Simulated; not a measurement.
# PdMn3N, PBE with spin-orbit coupling: a self-consistent calculation at fixed positions

Program: an electronic-structure code (development build), plane waves with its own PAW datasets. The cell is strained, with displaced atoms. It was generated, and needn't be a real material.

## Input

Lengths are in Å, energies in eV and positions fractional. Keys for the starting density, mixing and convergence are left out.

```yaml
crystal:
  lattice:
    - [3.897805, -0.017633, -0.035789]
    - [-0.017633, 3.891891, -0.026943]
    - [-0.035789, -0.026943, 3.902502]
  atoms:
    - { symbol: Pd, position: [0.988798, 0.022443, 0.974873], spin: 1, spin_axis: [-0.00917, -0.0069, 0.99993] }
    - { symbol: Mn, position: [0.012147, 0.488757, 0.520192], spin: -4.5, spin_axis: [-0.00917, -0.0069, 0.99993] }
    - { symbol: Mn, position: [0.489105, 0.976651, 0.500264], spin: 4.5, spin_axis: [-0.00917, -0.0069, 0.99993] }
    - { symbol: Mn, position: [0.52537, 0.528519, 0.998281], spin: -4.5, spin_axis: [-0.00917, -0.0069, 0.99993] }
    - { symbol: "N", position: [0.524365, 0.509582, 0.506735] }
kpoints:
  mp_grid: { grid: [5, 5, 5], shift: [0.0, 0.5, 0.5] }
magnetization:
  noncollinear: true
  spin_orbit: true
scf:
  occupations: { method: fermi_dirac }
hamiltonian:
  pseudopotentials: { kind: paw_fr }
  xc: pbe
basis:
  ecutwfc: 420
```

## Result

- Free energy: -19057.1689 eV per cell, -3811.4338 eV per atom (its zero depends on the PAW datasets)
- Energy extrapolated to zero smearing: -19057.1211 eV per cell
- Valence electrons: 68
- k-points at the start of the run: 125
- Spin: spinor wavefunctions
- Total spin moment of the cell: about (-0.3, -0.2, 0.0) μB

Electrons near each atom are the smooth valence density's integral over a sphere (radii in Å: Pd 1.40, Mn 1.40, N 1.02). The spheres may overlap, only waves up to 11 Å⁻¹ are summed, and the values aren't ionic charges. The spin moments are the program's own, under a smooth weight round each atom that overlaps its neighbours', so an atom can show some of a neighbour's spin and they needn't add up to the total.

| Atom | Electrons | Spin moment (x, y, z), μB |
|---|---|---|
| Pd 1 | 17.45 | -0.02, -0.02, -0.01 |
| Mn 2 | 14.96 | -2.04, -1.13, -1.42 |
| Mn 3 | 15.02 | 1.78, 1.62, -1.25 |
| Mn 4 | 14.95 | 0.03, -0.68, 2.64 |
| N 5 | 5.24 | 0.00, 0.00, -0.02 |

Long-wave Fourier components of the smooth valence density, as its integral over the cell times exp(-iG·r), in electrons:

| h k l | d, Å | Re | Im |
|---|---|---|---|
| 0 0 1 | 3.902 | -2.05 | 4.00 |
| 1 0 0 | 3.897 | -1.82 | 1.74 |
| 0 1 0 | 3.892 | -2.02 | 1.33 |
| 1 0 -1 | 2.783 | 4.25 | 0.56 |
| 0 1 -1 | 2.775 | 3.76 | -0.94 |
| 1 -1 0 | 2.767 | 4.01 | 4.42 |
| 1 1 0 | 2.741 | 3.66 | -6.75 |
| 0 1 1 | 2.736 | 4.28 | -0.48 |
| 1 0 1 | 2.732 | 4.01 | 5.90 |
| 1 1 -1 | 2.267 | 30.5 | -1.58 |
| 1 -1 -1 | 2.260 | 31.3 | -0.15 |
| 1 -1 1 | 2.253 | 30.4 | 0.79 |
| 1 1 1 | 2.219 | 30.2 | -0.61 |
| 0 0 2 | 1.951 | 30.4 | 0.34 |

This state isn't known to be the ground state.
